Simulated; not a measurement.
# TlBi3Eu, revPBE: a self-consistent calculation at fixed positions

Program: an electronic-structure code (development build), plane waves with its own PAW datasets. The cell is a known structure type with other elements put in, at an estimated volume. It was generated, and needn't be a real material.

## Input

Lengths are in Å, energies in eV and positions fractional. Keys for the starting density, mixing and convergence are left out.

```yaml
crystal:
  lattice:
    - [5.359094, 0.0, 0.0]
    - [0.0, 5.359094, 0.0]
    - [0.0, 0.0, 5.359094]
  atoms:
    - { symbol: Tl, position: [0.0, 0.0, 0.0] }
    - { symbol: Bi, position: [0.0, 0.5, 0.5] }
    - { symbol: Bi, position: [0.5, 0.0, 0.5] }
    - { symbol: Bi, position: [0.5, 0.5, 0.0] }
    - { symbol: Eu, position: [0.5, 0.5, 0.5] }
kpoints:
  mp_grid: { grid: [4, 4, 4], shift: [0.0, 0.0, 0.0] }
magnetization:
  spin_polarized: false
scf:
  occupations: { method: fermi_dirac }
  lower_state_search: "off"
hamiltonian:
  pseudopotentials: { kind: paw }
  xc: revpbe
basis:
  ecutwfc: 420
```

## Result

- Free energy: -57442.7365 eV per cell, -11488.5473 eV per atom (its zero depends on the PAW datasets)
- Energy extrapolated to zero smearing: -57442.4522 eV per cell
- Valence electrons: 75
- k-points at the start of the run: 10
- Spin: not polarised

Electrons near each atom are the smooth valence density's integral over a sphere (radii in Å: Tl 1.40, Bi 1.40, Eu 1.40). The spheres may overlap, only waves up to 11 Å⁻¹ are summed, and the values aren't ionic charges.

| Atom | Electrons |
|---|---|
| Tl 1 | 11.15 |
| Bi 2 | 13.02 |
| Bi 3 | 13.02 |
| Bi 4 | 13.02 |
| Eu 5 | 15.56 |

Long-wave Fourier components of the smooth valence density, as its integral over the cell times exp(-iG·r), in electrons:

| h k l | d, Å | Re | Im |
|---|---|---|---|
| 0 0 1 | 5.359 | -15.5 | 0.00 |
| 0 1 0 | 5.359 | -15.5 | 0.00 |
| 1 0 0 | 5.359 | -15.5 | 0.00 |
| 0 1 1 | 3.789 | 10.4 | 0.00 |
| 0 1 -1 | 3.789 | 10.4 | 0.00 |
| 1 0 1 | 3.789 | 10.4 | 0.00 |
| 1 0 -1 | 3.789 | 10.4 | 0.00 |
| 1 1 0 | 3.789 | 10.4 | 0.00 |
| 1 -1 0 | 3.789 | 10.4 | 0.00 |
| 1 1 1 | 3.094 | 21.6 | 0.00 |
| 1 1 -1 | 3.094 | 21.6 | 0.00 |
| 1 -1 1 | 3.094 | 21.6 | 0.00 |
| 1 -1 -1 | 3.094 | 21.6 | 0.00 |
| 0 0 2 | 2.679 | 35.3 | 0.00 |

This state isn't known to be the ground state.
